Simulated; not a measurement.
# Sn2Yb2Ni4, PBE: a self-consistent calculation at fixed positions

Program: an electronic-structure code (development build), plane waves with its own PAW datasets. The cell is strained, with displaced atoms. It was generated, and needn't be a real material.

## Input

Lengths are in Å, energies in eV and positions fractional. Keys for the starting density, mixing and convergence are left out.

```yaml
crystal:
  lattice:
    - [-6.505849, 3.145011, 3.215463]
    - [3.327152, 0.08171, 3.282209]
    - [3.356676, 3.300329, 0.052186]
  atoms:
    - { symbol: Sn, position: [0.974929, 0.976841, 0.974075] }
    - { symbol: Sn, position: [0.50465, 0.503982, 0.502394] }
    - { symbol: Yb, position: [0.254299, 0.781821, 0.739767] }
    - { symbol: Yb, position: [0.728737, 0.259528, 0.219226] }
    - { symbol: Ni, position: [0.111364, 0.389465, 0.395643] }
    - { symbol: Ni, position: [0.580309, 0.823478, 0.822334] }
    - { symbol: Ni, position: [0.332932, 0.063524, 0.11113] }
    - { symbol: Ni, position: [0.891203, 0.622675, 0.646547] }
kpoints:
  mp_grid: { grid: [3, 5, 5], shift: [0.0, 0.5, 0.5] }
magnetization:
  spin_polarized: false
scf:
  occupations: { method: cold, width: 0.0232 }
  lower_state_search: "off"
hamiltonian:
  pseudopotentials: { kind: paw }
  xc: pbe
basis:
  ecutwfc: 420
```

## Result

- Free energy: -62999.0920 eV per cell, -7874.8865 eV per atom (its zero depends on the PAW datasets)
- Energy extrapolated to zero smearing: -62999.0925 eV per cell
- Valence electrons: 148
- k-points at the start of the run: 38
- Spin: not polarised

Electrons near each atom are the smooth valence density's integral over a sphere (radii in Å: Sn 1.40, Yb 1.40, Ni 1.38). The spheres may overlap, only waves up to 11 Å⁻¹ are summed, and the values aren't ionic charges.

| Atom | Electrons |
|---|---|
| Sn 1 | 12.37 |
| Sn 2 | 12.37 |
| Yb 3 | 22.33 |
| Yb 4 | 22.19 |
| Ni 5 | 17.46 |
| Ni 6 | 17.69 |
| Ni 7 | 17.56 |
| Ni 8 | 17.55 |

Long-wave Fourier components of the smooth valence density, as its integral over the cell times exp(-iG·r), in electrons:

| h k l | d, Å | Re | Im |
|---|---|---|---|
| 1 0 0 | 7.434 | -0.86 | -4.64 |
| 1 -1 -1 | 4.029 | 2.12 | -11.4 |
| 0 0 1 | 3.932 | -0.65 | 8.84 |
| 0 1 0 | 3.917 | 0.69 | 9.95 |
| 0 1 1 | 3.854 | -18.7 | 0.92 |
| 1 0 -1 | 3.773 | -16.8 | 2.50 |
| 1 -1 0 | 3.727 | -22.5 | -6.68 |
| 2 0 0 | 3.717 | -11.4 | -1.28 |
| 2 -1 -1 | 3.295 | -3.69 | -0.10 |
| 1 1 0 | 3.252 | -0.20 | -15.9 |
| 1 0 1 | 3.239 | -2.34 | -0.55 |
| 1 1 1 | 3.026 | 12.8 | -11.6 |
| 2 0 -1 | 2.988 | -1.66 | -3.68 |
| 2 -1 0 | 2.949 | -1.10 | -0.79 |

This state isn't known to be the ground state.
